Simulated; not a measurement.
# Na3F3O3Mo, a composed functional: a self-consistent calculation at fixed positions

Program: an electronic-structure code (development build), plane waves with its own PAW datasets. The cell is strained, with displaced atoms. It was generated, and needn't be a real material.

## Input

Lengths are in Å, energies in eV and positions fractional. Keys for the starting density, mixing and convergence are left out.

```yaml
crystal:
  lattice:
    - [0.008044, -3.182274, 4.628106]
    - [2.696131, -1.670067, -4.601211]
    - [5.820447, 0.003968, 0.012914]
  atoms:
    - { symbol: Na, position: [0.231031, 0.466126, 0.309592] }
    - { symbol: F, position: [0.817136, 0.95446, 0.698369] }
    - { symbol: F, position: [0.345948, 0.165936, 0.703186] }
    - { symbol: F, position: [0.13912, 0.495102, 0.677493] }
    - { symbol: O, position: [0.263411, 0.157775, 0.15194] }
    - { symbol: O, position: [0.705845, 0.956249, 0.143497] }
    - { symbol: O, position: [0.909673, 0.600974, 0.145664] }
    - { symbol: Mo, position: [0.005207, 0.016647, 0.005491] }
    - { symbol: Na, position: [0.723513, 0.467954, 0.799292] }
    - { symbol: Na, position: [0.511316, 0.0272, 0.47074] }
kpoints:
  mp_grid: { grid: [4, 5, 4], shift: [0.0, 0.0, 0.0] }
magnetization:
  spin_polarized: false
scf:
  occupations: { method: fermi_dirac, width: 0.0453 }
  lower_state_search: "off"
hamiltonian:
  pseudopotentials: { kind: paw }
  xc:
    exchange: { pbe: { weight: 1.0, kappa: 0.54, mu: 0.1322 } }
    correlation: pbesol
basis:
  ecutwfc: 420
```

## Result

- Free energy: -13422.0529 eV per cell, -1342.2053 eV per atom (its zero depends on the PAW datasets)
- Energy extrapolated to zero smearing: -13422.0529 eV per cell
- Valence electrons: 80
- k-points at the start of the run: 42
- Spin: not polarised

Electrons near each atom are the smooth valence density's integral over a sphere (radii in Å: Na 1.40, F 0.96, O 0.95, Mo 1.40). The spheres may overlap, only waves up to 11 Å⁻¹ are summed, and the values aren't ionic charges.

| Atom | Electrons |
|---|---|
| Na 1 | 8.40 |
| F 2 | 6.71 |
| F 3 | 6.73 |
| F 4 | 6.72 |
| O 5 | 5.78 |
| O 6 | 5.85 |
| O 7 | 5.69 |
| Mo 8 | 14.52 |
| Na 9 | 8.40 |
| Na 10 | 8.46 |

Long-wave Fourier components of the smooth valence density, as its integral over the cell times exp(-iG·r), in electrons:

| h k l | d, Å | Re | Im |
|---|---|---|---|
| 0 0 1 | 4.824 | 5.48 | 3.42 |
| 1 -1 0 | 4.614 | 8.27 | 1.01 |
| 0 1 1 | 4.580 | 8.77 | 0.01 |
| 1 0 0 | 4.570 | 7.93 | -1.45 |
| 1 0 1 | 4.043 | 8.05 | 7.26 |
| 1 -1 -1 | 4.034 | 9.30 | -8.38 |
| 0 1 0 | 3.988 | 8.70 | -8.88 |
| 0 1 2 | 2.906 | 19.7 | -6.42 |
| 1 -1 1 | 2.906 | 21.3 | -5.33 |
| 1 0 -1 | 2.880 | 20.2 | 7.07 |
| 2 -1 0 | 2.808 | 13.7 | 3.81 |
| 1 -2 -1 | 2.794 | 15.0 | 1.12 |
| 1 1 1 | 2.777 | 15.4 | -3.07 |
| 1 0 2 | 2.497 | -1.04 | -5.07 |

This state isn't known to be the ground state.
